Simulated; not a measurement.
# I2O2Cl2, a composed functional: a self-consistent calculation at fixed positions

Program: an electronic-structure code (development build), plane waves with its own PAW datasets. The cell is a known structure type with other elements put in, at an estimated volume. It was generated, and needn't be a real material.

## Input

Lengths are in Å, energies in eV and positions fractional. Keys for the starting density, mixing and convergence are left out.

```yaml
crystal:
  lattice:
    - [3.958312, 0.0, 0.0]
    - [0.0, 3.530122, 0.0]
    - [0.0, 0.0, 8.455283]
  atoms:
    - { symbol: I, position: [0.0, 0.5, 0.113] }
    - { symbol: I, position: [0.5, 0.0, 0.887] }
    - { symbol: O, position: [0.0, 0.0, 0.98] }
    - { symbol: O, position: [0.5, 0.5, 0.02] }
    - { symbol: Cl, position: [0.0, 0.0, 0.336] }
    - { symbol: Cl, position: [0.5, 0.5, 0.664] }
kpoints:
  mp_grid: { grid: [5, 5, 2], shift: [0.0, 0.5, 0.0] }
magnetization:
  spin_polarized: false
scf:
  occupations: { method: fermi_dirac }
  lower_state_search: "off"
hamiltonian:
  pseudopotentials: { kind: paw }
  xc: { exchange: { rpw86: 0.86, pbe: 0.14 }, correlation: lda }
basis:
  ecutwfc: 420
```

## Result

- Free energy: -18606.2314 eV per cell, -3101.0386 eV per atom (its zero depends on the PAW datasets)
- Energy extrapolated to zero smearing: -18606.1912 eV per cell
- Valence electrons: 60
- k-points at the start of the run: 18
- Spin: not polarised

Electrons near each atom are the smooth valence density's integral over a sphere (radii in Å: I 1.40, O 0.95, Cl 1.28). The spheres may overlap, only waves up to 11 Å⁻¹ are summed, and the values aren't ionic charges.

| Atom | Electrons |
|---|---|
| I 1 | 15.35 |
| I 2 | 15.35 |
| O 3 | 5.86 |
| O 4 | 5.86 |
| Cl 5 | 6.25 |
| Cl 6 | 6.25 |

Long-wave Fourier components of the smooth valence density, as its integral over the cell times exp(-iG·r), in electrons:

| h k l | d, Å | Re | Im |
|---|---|---|---|
| 0 0 1 | 8.455 | 28.3 | 0.00 |
| 0 0 2 | 4.228 | 9.05 | 0.00 |
| 1 0 1 | 3.585 | 0.00 | -21.0 |
| 1 0 -1 | 3.585 | 0.00 | 21.0 |
| 0 1 1 | 3.258 | 0.00 | 8.35 |
| 0 1 -1 | 3.258 | 0.00 | -8.35 |
| 1 0 2 | 2.889 | 0.00 | -11.2 |
| 1 0 -2 | 2.889 | 0.00 | 11.2 |
| 0 0 3 | 2.818 | 4.38 | 0.00 |
| 0 1 2 | 2.710 | 0.00 | 25.6 |
| 0 1 -2 | 2.710 | 0.00 | -25.6 |
| 1 1 0 | 2.635 | -4.05 | 0.00 |
| 1 -1 0 | 2.635 | -4.05 | 0.00 |
| 1 1 1 | 2.515 | -7.82 | 0.00 |

This state isn't known to be the ground state.
